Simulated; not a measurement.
# Pb5Yb2, r2SCAN: a self-consistent calculation at fixed positions

Program: an electronic-structure code (development build), plane waves with its own PAW datasets. The cell is a crystal's, with a point defect. It was generated, and needn't be a real material.

## Input

Lengths are in Å, energies in eV and positions fractional. Keys for the starting density, mixing and convergence are left out.

```yaml
crystal:
  lattice:
    - [4.968724, -0.031681, -5.232624]
    - [-0.003998, 4.926158, 0.027683]
    - [4.709588, 0.023685, 4.973488]
  atoms:
    - { symbol: Pb, position: [0.253695, 0.433556, 0.750111] }
    - { symbol: Pb, position: [0.790632, 0.631535, 0.218049] }
    - { symbol: Pb, position: [0.013432, 0.989173, 0.448378] }
    - { symbol: Pb, position: [0.479015, 0.990056, 0.972294] }
    - { symbol: Pb, position: [0.227718, 0.464371, 0.232578] }
    - { symbol: Yb, position: [0.01718, 0.018838, 0.955453] }
    - { symbol: Yb, position: [0.578143, 0.97298, 0.4894] }
kpoints:
  mp_grid: { grid: [3, 4, 3], shift: [0.0, 0.0, 0.0] }
magnetization:
  spin_polarized: false
scf:
  occupations: { method: fermi_dirac }
  lower_state_search: standard
hamiltonian:
  pseudopotentials: { kind: paw }
  xc: r2scan
basis:
  ecutwfc: 500
```

## Result

- Free energy: -87216.8737 eV per cell, -12459.5534 eV per atom (its zero depends on the PAW datasets)
- Energy extrapolated to zero smearing: -87216.7669 eV per cell
- Valence electrons: 118
- k-points at the start of the run: 19
- Spin: not polarised

Electrons near each atom are the smooth valence density's integral over a sphere (radii in Å: Pb 1.40, Yb 1.40). The spheres may overlap, only waves up to 11 Å⁻¹ are summed, and the values aren't ionic charges.

| Atom | Electrons |
|---|---|
| Pb 1 | 12.04 |
| Pb 2 | 12.14 |
| Pb 3 | 12.12 |
| Pb 4 | 12.04 |
| Pb 5 | 12.01 |
| Yb 6 | 22.00 |
| Yb 7 | 21.94 |

Long-wave Fourier components of the smooth valence density, as its integral over the cell times exp(-iG·r), in electrons:

| h k l | d, Å | Re | Im |
|---|---|---|---|
| 1 0 0 | 7.205 | 7.12 | -7.26 |
| 0 0 1 | 6.840 | 3.47 | -9.06 |
| 1 0 -1 | 5.098 | 5.22 | -8.30 |
| 0 1 0 | 4.926 | 33.9 | 3.65 |
| 1 0 1 | 4.834 | 28.6 | -14.1 |
| 1 -1 0 | 4.083 | 14.2 | 20.0 |
| 1 1 0 | 4.050 | -15.0 | 13.0 |
| 0 1 1 | 4.010 | 7.15 | 5.21 |
| 0 1 -1 | 3.985 | -12.1 | -13.6 |
| 2 0 0 | 3.603 | 19.8 | -15.8 |
| 1 -1 -1 | 3.562 | 21.6 | -10.6 |
| 1 1 -1 | 3.523 | 17.2 | -19.9 |
| 1 -1 1 | 3.452 | 9.52 | -10.6 |
| 1 1 1 | 3.448 | 12.8 | -2.03 |

This state isn't known to be the ground state.
